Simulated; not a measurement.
# Pd2O4Rb4, PBEsol: a self-consistent calculation at fixed positions

Program: an electronic-structure code (development build), plane waves with its own PAW datasets. The cell is a known structure type with other elements put in, at an estimated volume. It was generated, and needn't be a real material.

## Input

Lengths are in Å, energies in eV and positions fractional. Keys for the starting density, mixing and convergence are left out.

```yaml
crystal:
  lattice:
    - [5.497552, 3.630293, 0.0]
    - [-5.497552, 3.630293, 0.0]
    - [2.748776, 1.815147, -5.972585]
  atoms:
    - { symbol: Pd, position: [0.0, 0.0, 0.0] }
    - { symbol: Pd, position: [0.5, 0.5, 0.0] }
    - { symbol: O, position: [0.1127, 0.25, 0.2746] }
    - { symbol: O, position: [0.6127, 0.75, 0.2746] }
    - { symbol: O, position: [0.3873, 0.25, 0.7254] }
    - { symbol: O, position: [0.8873, 0.75, 0.7254] }
    - { symbol: Rb, position: [0.35758, 0.0, 0.28484] }
    - { symbol: Rb, position: [0.85758, 0.5, 0.28484] }
    - { symbol: Rb, position: [0.14242, 0.5, 0.71516] }
    - { symbol: Rb, position: [0.64242, 0.0, 0.71516] }
kpoints:
  mp_grid: { grid: [4, 3, 3], shift: [0.5, 0.0, 0.0] }
magnetization:
  spin_polarized: true
  magnetic_field: -70.66
scf:
  occupations: { method: gaussian, width: 0.0198 }
hamiltonian:
  pseudopotentials: { kind: paw }
  xc: pbesol
basis:
  ecutwfc: 420
```

## Result

- Free energy: -28919.2391 eV per cell, -2891.9239 eV per atom (its zero depends on the PAW datasets)
- Energy extrapolated to zero smearing: -28919.2391 eV per cell
- Valence electrons: 96
- k-points at the start of the run: 18
- Spin: collinear, with every site's spin moment under 0.01 μB

Electrons near each atom are the smooth valence density's integral over a sphere (radii in Å: Pd 1.40, O 0.95, Rb 1.40). The spheres may overlap, only waves up to 11 Å⁻¹ are summed, and the values aren't ionic charges.

| Atom | Electrons |
|---|---|
| Pd 1 | 16.82 |
| Pd 2 | 16.82 |
| O 3 | 5.38 |
| O 4 | 5.38 |
| O 5 | 5.38 |
| O 6 | 5.38 |
| Rb 7 | 7.48 |
| Rb 8 | 7.48 |
| Rb 9 | 7.48 |
| Rb 10 | 7.48 |

Long-wave Fourier components of the smooth valence density, as its integral over the cell times exp(-iG·r), in electrons:

| h k l | d, Å | Re | Im |
|---|---|---|---|
| 0 0 1 | 5.973 | 22.1 | 0.00 |
| 1 -1 0 | 4.994 | 28.7 | 0.00 |
| 1 -1 1 | 4.994 | 28.7 | 0.00 |
| 1 1 0 | 3.473 | 0.48 | 0.00 |
| 1 1 1 | 3.473 | 0.48 | 0.00 |
| 1 -1 2 | 3.225 | 24.7 | 0.00 |
| 1 -1 -1 | 3.225 | 24.7 | 0.00 |
| 0 2 0 | 3.029 | 22.4 | 0.00 |
| 2 0 1 | 3.029 | 22.4 | 0.00 |
| 0 0 2 | 2.986 | -8.98 | 0.00 |
| 2 -2 1 | 2.749 | 52.1 | 0.00 |
| 0 2 1 | 2.702 | 20.8 | 0.00 |
| 0 2 -1 | 2.702 | 20.8 | 0.00 |
| 2 0 0 | 2.702 | 20.8 | 0.00 |

This state isn't known to be the ground state.
